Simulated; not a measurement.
# K2P, HSE06: a self-consistent calculation at fixed positions

Program: an electronic-structure code (development build), plane waves with its own PAW datasets. The cell is a known structure type with other elements put in, at an estimated volume. It was generated, and needn't be a real material.

## Input

Lengths are in Å, energies in eV and positions fractional. Keys for the starting density, mixing and convergence are left out.

```yaml
crystal:
  lattice:
    - [0.0, 3.437118, 3.437118]
    - [3.437118, 0.0, 3.437118]
    - [3.437118, 3.437118, 0.0]
  atoms:
    - { symbol: K, position: [0.25, 0.25, 0.25] }
    - { symbol: K, position: [0.75, 0.75, 0.75] }
    - { symbol: P, position: [0.0, 0.0, 0.0] }
kpoints:
  mp_grid: { grid: [3, 3, 3], shift: [0, 0, 0] }
magnetization:
  spin_polarized: false
scf:
  occupations: { method: fermi_dirac }
hamiltonian:
  pseudopotentials: { kind: paw }
  xc: hse06
basis:
  ecutwfc: 420
```

## Result

The hybrid ran on the mesh above. Its free energy and density were then corrected to a 5×5×5 mesh, by adding the change that a PBE run showed between the two meshes.

- Free energy: -3832.4464 eV per cell, -1277.4821 eV per atom (its zero depends on the PAW datasets)
- Valence electrons: 23
- k-points at the start of the run: 4
- Spin: not polarised

Electrons near each atom are the smooth valence density's integral over a sphere (radii in Å: K 1.40, P 1.39). The spheres may overlap, only waves up to 11 Å⁻¹ are summed, and the values aren't ionic charges.

| Atom | Electrons |
|---|---|
| K 1 | 7.97 |
| K 2 | 7.97 |
| P 3 | 4.39 |

Long-wave Fourier components of the smooth valence density, as its integral over the cell times exp(-iG·r), in electrons:

| h k l | d, Å | Re | Im |
|---|---|---|---|
| 0 0 1 | 3.969 | 3.04 | 0.00 |
| 0 1 0 | 3.969 | 3.04 | 0.00 |
| 1 0 0 | 3.969 | 3.04 | 0.00 |
| 1 1 1 | 3.969 | 3.04 | 0.00 |
| 0 1 1 | 3.437 | -8.91 | 0.00 |
| 1 0 1 | 3.437 | -8.91 | 0.00 |
| 1 1 0 | 3.437 | -8.91 | 0.00 |
| 0 1 -1 | 2.430 | 8.92 | 0.00 |
| 1 0 -1 | 2.430 | 8.92 | 0.00 |
| 1 1 2 | 2.430 | 8.92 | 0.00 |
| 1 -1 0 | 2.430 | 8.92 | 0.00 |
| 1 2 1 | 2.430 | 8.92 | 0.00 |
| 2 1 1 | 2.430 | 8.92 | 0.00 |
| 0 1 2 | 2.073 | 0.34 | 0.00 |

This state isn't known to be the ground state.
